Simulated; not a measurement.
# Si2RhSeZr2, r2SCAN: a self-consistent calculation at fixed positions

Program: an electronic-structure code (development build), plane waves with its own PAW datasets. The cell is a crystal's, with a point defect. It was generated, and needn't be a real material.

## Input

Lengths are in Å, energies in eV and positions fractional. Keys for the starting density, mixing and convergence are left out.

```yaml
crystal:
  lattice:
    - [3.499388, -0.000982, 0.000559]
    - [-0.000982, 3.501289, 0.001078]
    - [0.001289, 0.002488, 8.074703]
  atoms:
    - { symbol: Si, position: [0.973568, 0.032297, 0.984993] }
    - { symbol: Si, position: [0.484043, 0.439781, 0.973521] }
    - { symbol: Rh, position: [0.515146, 0.978724, 0.624795] }
    - { symbol: Se, position: [0.92114, 0.50123, 0.328506] }
    - { symbol: Zr, position: [0.530533, 0.003653, 0.262364] }
    - { symbol: Zr, position: [0.98971, 0.487058, 0.750631] }
kpoints:
  mp_grid: { grid: [5, 5, 3], shift: [0.5, 0.0, 0.0] }
magnetization:
  spin_polarized: false
scf:
  occupations: { method: fermi_dirac, width: 0.0887 }
  lower_state_search: "off"
hamiltonian:
  pseudopotentials: { kind: paw }
  xc: r2scan
basis:
  ecutwfc: 500
```

## Result

- Free energy: -21562.1871 eV per cell, -3593.6979 eV per atom (its zero depends on the PAW datasets)
- Energy extrapolated to zero smearing: -21562.1530 eV per cell
- Valence electrons: 65
- k-points at the start of the run: 38
- Spin: not polarised

Electrons near each atom are the smooth valence density's integral over a sphere (radii in Å: Si 1.40, Rh 1.40, Se 1.40, Zr 1.40). The spheres may overlap, only waves up to 11 Å⁻¹ are summed, and the values aren't ionic charges.

| Atom | Electrons |
|---|---|
| Si 1 | 3.93 |
| Si 2 | 3.95 |
| Rh 3 | 16.38 |
| Se 4 | 15.66 |
| Zr 5 | 10.57 |
| Zr 6 | 10.51 |

Long-wave Fourier components of the smooth valence density, as its integral over the cell times exp(-iG·r), in electrons:

| h k l | d, Å | Re | Im |
|---|---|---|---|
| 0 0 1 | 8.075 | -12.4 | -1.06 |
| 0 0 2 | 4.037 | -18.9 | -0.10 |
| 0 1 0 | 3.501 | 0.17 | -0.01 |
| 1 0 0 | 3.499 | -1.45 | 8.81 |
| 0 1 1 | 3.213 | -3.58 | 3.18 |
| 0 1 -1 | 3.212 | -2.57 | -7.02 |
| 1 0 1 | 3.211 | 8.72 | -7.57 |
| 1 0 -1 | 3.211 | -1.03 | 0.89 |
| 0 0 3 | 2.692 | 19.4 | 8.22 |
| 0 1 2 | 2.646 | 7.00 | -17.3 |
| 1 0 2 | 2.645 | -8.20 | 12.3 |
| 0 1 -2 | 2.644 | 4.25 | 17.4 |
| 1 0 -2 | 2.644 | -1.71 | -20.1 |
| 1 -1 0 | 2.476 | -25.1 | -1.65 |

This state isn't known to be the ground state.
